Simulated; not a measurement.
# Bi2Ba4Sb4, PBE: a self-consistent calculation at fixed positions

Program: an electronic-structure code (development build), plane waves with its own PAW datasets. The cell is strained, with displaced atoms. It was generated, and needn't be a real material.

## Input

Lengths are in Å, energies in eV and positions fractional. Keys for the starting density, mixing and convergence are left out.

```yaml
crystal:
  lattice:
    - [-2.454882, 3.924232, 4.932463]
    - [7.222616, 3.951117, 4.842685]
    - [2.4764, 4.013521, -4.991361]
  atoms:
    - { symbol: Bi, position: [0.004166, 0.979228, 0.021244] }
    - { symbol: Bi, position: [0.458369, 0.51967, 0.999759] }
    - { symbol: Ba, position: [0.585865, 0.155525, 0.270403] }
    - { symbol: Ba, position: [0.147998, 0.59587, 0.247388] }
    - { symbol: Ba, position: [0.893817, 0.424231, 0.695639] }
    - { symbol: Ba, position: [0.381666, 0.911443, 0.640391] }
    - { symbol: Sb, position: [0.490211, 0.235344, 0.784829] }
    - { symbol: Sb, position: [0.972709, 0.753429, 0.70528] }
    - { symbol: Sb, position: [0.075048, 0.223884, 0.267834] }
    - { symbol: Sb, position: [0.530209, 0.773496, 0.317115] }
kpoints:
  mp_grid: { grid: [3, 2, 3], shift: [0.0, 0.0, 0.5] }
magnetization:
  spin_polarized: false
scf:
  occupations: { method: fermi_dirac }
  lower_state_search: "off"
hamiltonian:
  pseudopotentials: { kind: paw }
  xc: pbe
basis:
  ecutwfc: 420
```

## Result

- Free energy: -74535.1782 eV per cell, -7453.5178 eV per atom (its zero depends on the PAW datasets)
- Energy extrapolated to zero smearing: -74535.0684 eV per cell
- Valence electrons: 130
- k-points at the start of the run: 10
- Spin: not polarised

Electrons near each atom are the smooth valence density's integral over a sphere (radii in Å: Bi 1.40, Ba 1.40, Sb 1.40). The spheres may overlap, only waves up to 11 Å⁻¹ are summed, and the values aren't ionic charges.

| Atom | Electrons |
|---|---|
| Bi 1 | 12.79 |
| Bi 2 | 12.86 |
| Ba 3 | 7.42 |
| Ba 4 | 7.41 |
| Ba 5 | 7.36 |
| Ba 6 | 7.43 |
| Sb 7 | 13.10 |
| Sb 8 | 13.12 |
| Sb 9 | 13.14 |
| Sb 10 | 13.15 |

Long-wave Fourier components of the smooth valence density, as its integral over the cell times exp(-iG·r), in electrons:

| h k l | d, Å | Re | Im |
|---|---|---|---|
| 0 1 0 | 8.627 | 3.35 | 1.92 |
| 0 0 1 | 6.233 | 9.63 | -3.42 |
| 1 1 0 | 6.142 | 7.12 | 4.95 |
| 0 1 1 | 5.914 | -5.72 | -11.0 |
| 1 0 0 | 5.847 | -2.53 | -8.10 |
| 1 0 -1 | 5.491 | 7.44 | -4.59 |
| 1 1 -1 | 4.938 | 48.9 | 14.1 |
| 0 1 -1 | 4.483 | -0.89 | -3.69 |
| 1 2 0 | 4.444 | 1.07 | -1.19 |
| 1 -1 -1 | 4.377 | -17.7 | 4.58 |
| 0 2 0 | 4.313 | -17.9 | -2.73 |
| 0 2 1 | 4.141 | 7.66 | -2.95 |
| 1 -1 0 | 4.121 | 8.50 | -2.29 |
| 1 1 1 | 3.969 | 1.64 | 10.8 |

This state isn't known to be the ground state.
